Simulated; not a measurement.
# PbGeS4Li2, PBE: a self-consistent calculation at fixed positions

Program: an electronic-structure code (development build), plane waves with its own PAW datasets. The cell is strained, with displaced atoms. It was generated, and needn't be a real material.

## Input

Lengths are in Å, energies in eV and positions fractional. Keys for the starting density, mixing and convergence are left out.

```yaml
crystal:
  lattice:
    - [-3.224258, 3.236325, 3.827765]
    - [3.280687, -3.261603, 3.896439]
    - [3.226361, 3.263706, -3.849012]
  atoms:
    - { symbol: Pb, position: [0.986762, 0.98624, 0.973138] }
    - { symbol: Ge, position: [0.507423, 0.477434, 0.01017] }
    - { symbol: S, position: [0.447644, 0.467799, 0.586774] }
    - { symbol: S, position: [0.51714, 0.119919, 0.982521] }
    - { symbol: S, position: [0.850311, 0.852366, 0.346445] }
    - { symbol: S, position: [0.113342, 0.54243, 0.983394] }
    - { symbol: Li, position: [0.752311, 0.235391, 0.478235] }
    - { symbol: Li, position: [0.223235, 0.745556, 0.496518] }
kpoints:
  mp_grid: { grid: [4, 4, 4], shift: [0.5, 0.5, 0.0] }
magnetization:
  spin_polarized: false
scf:
  occupations: { method: fermi_dirac }
  lower_state_search: "off"
hamiltonian:
  pseudopotentials: { kind: paw }
  xc: pbe
basis:
  ecutwfc: 420
```

## Result

- Free energy: -20224.9948 eV per cell, -2528.1244 eV per atom (its zero depends on the PAW datasets)
- Energy extrapolated to zero smearing: -20224.9948 eV per cell
- Valence electrons: 58
- k-points at the start of the run: 32
- Spin: not polarised

Electrons near each atom are the smooth valence density's integral over a sphere (radii in Å: Pb 1.40, Ge 1.40, S 1.32, Li 1.40). The spheres may overlap, only waves up to 11 Å⁻¹ are summed, and the values aren't ionic charges.

| Atom | Electrons |
|---|---|
| Pb 1 | 11.80 |
| Ge 2 | 13.32 |
| S 3 | 5.29 |
| S 4 | 5.46 |
| S 5 | 5.45 |
| S 6 | 5.29 |
| Li 7 | 2.86 |
| Li 8 | 2.94 |

Long-wave Fourier components of the smooth valence density, as its integral over the cell times exp(-iG·r), in electrons:

| h k l | d, Å | Re | Im |
|---|---|---|---|
| 0 1 0 | 5.012 | -3.73 | 0.08 |
| 0 1 -1 | 4.989 | -3.28 | -1.81 |
| 1 0 0 | 4.957 | -3.40 | 1.14 |
| 1 0 -1 | 4.941 | -4.72 | 0.15 |
| 0 0 1 | 4.600 | 19.5 | 0.27 |
| 1 -1 0 | 4.597 | 18.3 | -2.37 |
| 1 1 -1 | 3.862 | 7.73 | 1.57 |
| 1 -1 -1 | 3.253 | 12.3 | -2.24 |
| 1 -1 1 | 3.250 | 11.9 | -3.09 |
| 0 2 -1 | 2.979 | 18.9 | -5.07 |
| 1 1 0 | 2.966 | 18.7 | 10.7 |
| 1 1 -2 | 2.950 | 20.5 | 7.91 |
| 2 0 -1 | 2.935 | 20.4 | -7.85 |
| 1 -2 0 | 2.736 | -1.38 | -1.97 |

This state isn't known to be the ground state.
